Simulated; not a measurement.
# W6Al6B6, PBE: a self-consistent calculation at fixed positions

Program: an electronic-structure code (development build), plane waves with its own PAW datasets. The cell is a slab in vacuum. It was generated, and needn't be a real material.

## Input

Lengths are in Å, energies in eV and positions fractional. Keys for the starting density, mixing and convergence are left out.

```yaml
crystal:
  lattice:
    - [7.452621, 0.0, 0.0]
    - [0.74846, -3.200415, 0.0]
    - [0.0, 0.0, 16.888204]
  atoms:
    - { symbol: W, position: [0.173145, 0.906565, 0.139535] }
    - { symbol: W, position: [0.185037, 0.916992, 0.329019] }
    - { symbol: W, position: [0.179313, 0.902072, 0.52104] }
    - { symbol: W, position: [0.824503, 0.085077, 0.049515] }
    - { symbol: W, position: [0.814611, 0.089042, 0.237218] }
    - { symbol: W, position: [0.816665, 0.085816, 0.425912] }
    - { symbol: Al, position: [0.400523, 0.321654, 0.049715] }
    - { symbol: Al, position: [0.396137, 0.300468, 0.236619] }
    - { symbol: Al, position: [0.395451, 0.287788, 0.426295] }
    - { symbol: Al, position: [0.600929, 0.699833, 0.143307] }
    - { symbol: Al, position: [0.594643, 0.708593, 0.331948] }
    - { symbol: Al, position: [0.600759, 0.707798, 0.515792] }
    - { symbol: B, position: [0.07296, 0.463377, 0.049927] }
    - { symbol: B, position: [0.067098, 0.465232, 0.23364] }
    - { symbol: B, position: [0.066216, 0.453388, 0.427839] }
    - { symbol: B, position: [0.930238, 0.538028, 0.143873] }
    - { symbol: B, position: [0.928158, 0.525002, 0.329577] }
    - { symbol: B, position: [0.927869, 0.521008, 0.51793] }
kpoints:
  mp_grid: { grid: [3, 6, 1], shift: [0.5, 0.5, 0.0] }
magnetization:
  spin_polarized: false
scf:
  occupations: { method: fermi_dirac }
  lower_state_search: "off"
hamiltonian:
  pseudopotentials: { kind: paw }
  xc: pbe
basis:
  ecutwfc: 420
```

## Result

- Free energy: -66464.7338 eV per cell, -3692.4852 eV per atom (its zero depends on the PAW datasets)
- Energy extrapolated to zero smearing: -66464.5640 eV per cell
- Valence electrons: 120
- k-points at the start of the run: 9
- Spin: not polarised

Electrons near each atom are the smooth valence density's integral over a sphere (radii in Å: W 1.40, Al 1.40, B 1.15). The spheres may overlap, only waves up to 11 Å⁻¹ are summed, and the values aren't ionic charges.

| Atom | Electrons |
|---|---|
| W 1 | 12.55 |
| W 2 | 12.47 |
| W 3 | 12.16 |
| W 4 | 12.19 |
| W 5 | 12.52 |
| W 6 | 12.50 |
| Al 7 | 2.03 |
| Al 8 | 2.39 |
| Al 9 | 2.38 |
| Al 10 | 2.36 |
| Al 11 | 2.38 |
| Al 12 | 2.08 |
| B 13 | 2.79 |
| B 14 | 3.12 |
| B 15 | 3.06 |
| B 16 | 3.17 |
| B 17 | 3.03 |
| B 18 | 2.78 |

Long-wave Fourier components of the smooth valence density, as its integral over the cell times exp(-iG·r), in electrons:

| h k l | d, Å | Re | Im |
|---|---|---|---|
| 0 0 1 | 16.888 | -13.5 | -63.7 |
| 0 0 2 | 8.444 | 11.8 | -6.04 |
| 1 0 0 | 7.257 | 34.6 | 0.21 |
| 1 0 1 | 6.667 | -0.72 | -10.1 |
| 1 0 -1 | 6.667 | -5.30 | 26.4 |
| 0 0 3 | 5.629 | -10.3 | -13.5 |
| 1 0 2 | 5.504 | 0.44 | -1.78 |
| 1 0 -2 | 5.504 | 7.99 | 4.39 |
| 1 0 3 | 4.448 | 2.16 | 2.20 |
| 1 0 -3 | 4.448 | -9.73 | 11.5 |
| 0 0 4 | 4.222 | 6.87 | -8.82 |
| 1 0 4 | 3.649 | -7.73 | 6.48 |
| 1 0 -4 | 3.649 | 12.0 | 12.9 |
| 2 0 0 | 3.628 | -25.3 | -0.31 |

This state isn't known to be the ground state.
